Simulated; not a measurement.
# Br6Cs2YO, PBE: a self-consistent calculation at fixed positions

Program: an electronic-structure code (development build), plane waves with its own PAW datasets. The cell is a crystal's, with a point defect. It was generated, and needn't be a real material.

## Input

Lengths are in Å, energies in eV and positions fractional. Keys for the starting density, mixing and convergence are left out.

```yaml
crystal:
  lattice:
    - [0.019819, 5.641532, 5.629656]
    - [5.694404, -0.009971, 5.659446]
    - [5.695183, 5.6721, -0.010749]
  atoms:
    - { symbol: Br, position: [0.748769, 0.274149, 0.246267] }
    - { symbol: Br, position: [0.260444, 0.732243, 0.232357] }
    - { symbol: Br, position: [0.283731, 0.735217, 0.756161] }
    - { symbol: Br, position: [0.751243, 0.243399, 0.740697] }
    - { symbol: Br, position: [0.23198, 0.251589, 0.767971] }
    - { symbol: Br, position: [0.777391, 0.756844, 0.248638] }
    - { symbol: Cs, position: [0.250631, 0.250845, 0.231401] }
    - { symbol: Cs, position: [0.728848, 0.768474, 0.757503] }
    - { symbol: "Y", position: [0.002268, 0.996936, 0.986651] }
    - { symbol: O, position: [0.453701, 0.506802, 0.53274] }
kpoints:
  mp_grid: { grid: [3, 3, 3], shift: [0.5, 0.0, 0.5] }
magnetization:
  spin_polarized: false
scf:
  occupations: { method: fermi_dirac }
  lower_state_search: "off"
hamiltonian:
  pseudopotentials: { kind: paw }
  xc: pbe
basis:
  ecutwfc: 420
```

## Result

- Free energy: -32465.5662 eV per cell, -3246.5566 eV per atom (its zero depends on the PAW datasets)
- Energy extrapolated to zero smearing: -32465.4036 eV per cell
- Valence electrons: 77
- k-points at the start of the run: 14
- Spin: not polarised

Electrons near each atom are the smooth valence density's integral over a sphere (radii in Å: Br 1.40, Cs 1.40, Y 1.40, O 0.95). The spheres may overlap, only waves up to 11 Å⁻¹ are summed, and the values aren't ionic charges.

| Atom | Electrons |
|---|---|
| Br 1 | 5.98 |
| Br 2 | 6.00 |
| Br 3 | 5.99 |
| Br 4 | 6.03 |
| Br 5 | 6.02 |
| Br 6 | 6.09 |
| Cs 7 | 6.67 |
| Cs 8 | 6.67 |
| Y 9 | 8.82 |
| O 10 | 5.13 |

Long-wave Fourier components of the smooth valence density, as its integral over the cell times exp(-iG·r), in electrons:

| h k l | d, Å | Re | Im |
|---|---|---|---|
| 0 0 1 | 6.558 | 5.88 | 1.83 |
| 0 1 0 | 6.557 | 2.37 | 0.34 |
| 1 1 1 | 6.541 | 4.05 | 0.38 |
| 1 0 0 | 6.511 | 2.62 | -1.59 |
| 0 1 1 | 5.685 | 12.2 | 1.17 |
| 1 0 1 | 5.662 | 12.1 | -2.84 |
| 1 1 0 | 5.650 | 12.2 | 0.94 |
| 1 1 2 | 4.019 | 12.4 | -0.84 |
| 1 2 1 | 4.014 | 12.5 | 4.86 |
| 0 1 -1 | 4.014 | 12.2 | -0.87 |
| 1 -1 0 | 4.004 | 12.3 | 4.12 |
| 1 0 -1 | 4.001 | 11.9 | 1.56 |
| 2 1 1 | 3.985 | 12.1 | 1.47 |
| 1 2 2 | 3.429 | 4.35 | 2.23 |

This state isn't known to be the ground state.
